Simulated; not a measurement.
# Na2Ge2Al2, a composed functional: a self-consistent calculation at fixed positions

Program: an electronic-structure code (development build), plane waves with its own PAW datasets. The cell is strained, with displaced atoms. It was generated, and needn't be a real material.

## Input

Lengths are in Å, energies in eV and positions fractional. Keys for the starting density, mixing and convergence are left out.

```yaml
crystal:
  lattice:
    - [4.218629, 0.020487, -0.017041]
    - [0.020487, 4.238262, 0.017813]
    - [-0.030394, 0.031772, 7.565444]
  atoms:
    - { symbol: Na, position: [0.158171, 0.268489, 0.656504] }
    - { symbol: Na, position: [0.755829, 0.754098, 0.371873] }
    - { symbol: Ge, position: [0.244843, 0.25313, 0.234868] }
    - { symbol: Ge, position: [0.760784, 0.711351, 0.739799] }
    - { symbol: Al, position: [0.72002, 0.25689, 0.994328] }
    - { symbol: Al, position: [0.284635, 0.750596, 0.904713] }
kpoints:
  mp_grid: { grid: [3, 3, 1], shift: [0, 0, 0] }
magnetization:
  spin_polarized: false
scf:
  occupations: { method: cold, width: 0.0118 }
hamiltonian:
  pseudopotentials: { kind: paw }
  xc:
    exchange: pbe
    correlation: pbe
    exx: { coeff: 0.131, omega: 0.315 }
basis:
  ecutwfc: 420
```

## Result

The hybrid ran on the mesh above. Its free energy and density were then corrected to a 4×4×3 mesh, by adding the change that a PBE run showed between the two meshes.

- Free energy: -12638.4890 eV per cell, -2106.4148 eV per atom (its zero depends on the PAW datasets)
- Valence electrons: 52
- k-points at the start of the run: 5
- Spin: not polarised

Electrons near each atom are the smooth valence density's integral over a sphere (radii in Å: Na 1.40, Ge 1.40, Al 1.40). The spheres may overlap, only waves up to 11 Å⁻¹ are summed, and the values aren't ionic charges.

| Atom | Electrons |
|---|---|
| Na 1 | 8.43 |
| Na 2 | 8.30 |
| Ge 3 | 12.71 |
| Ge 4 | 13.11 |
| Al 5 | 1.86 |
| Al 6 | 2.06 |

Long-wave Fourier components of the smooth valence density, as the integral over the cell of the density times exp(-iG·r), in electrons:

| h k l | d, Å | Re | Im |
|---|---|---|---|
| 0 0 1 | 7.565 | -5.79 | 2.33 |
| 0 1 0 | 4.238 | -3.72 | -0.16 |
| 1 0 0 | 4.218 | 4.97 | 1.20 |
| 0 0 2 | 3.783 | -23.3 | -1.96 |
| 0 1 1 | 3.711 | -10.2 | -6.17 |
| 1 0 -1 | 3.697 | 8.18 | -6.56 |
| 0 1 -1 | 3.684 | 11.1 | 0.31 |
| 1 0 1 | 3.672 | -13.5 | 0.11 |
| 1 1 0 | 3.004 | -30.9 | -4.40 |
| 1 -1 0 | 2.975 | 29.6 | 1.69 |
| 0 1 2 | 2.834 | -10.7 | 3.28 |
| 1 0 -2 | 2.828 | 9.31 | 5.19 |
| 0 1 -2 | 2.810 | 15.9 | 0.93 |
| 1 0 2 | 2.805 | -14.1 | -1.35 |

This state isn't known to be the ground state.
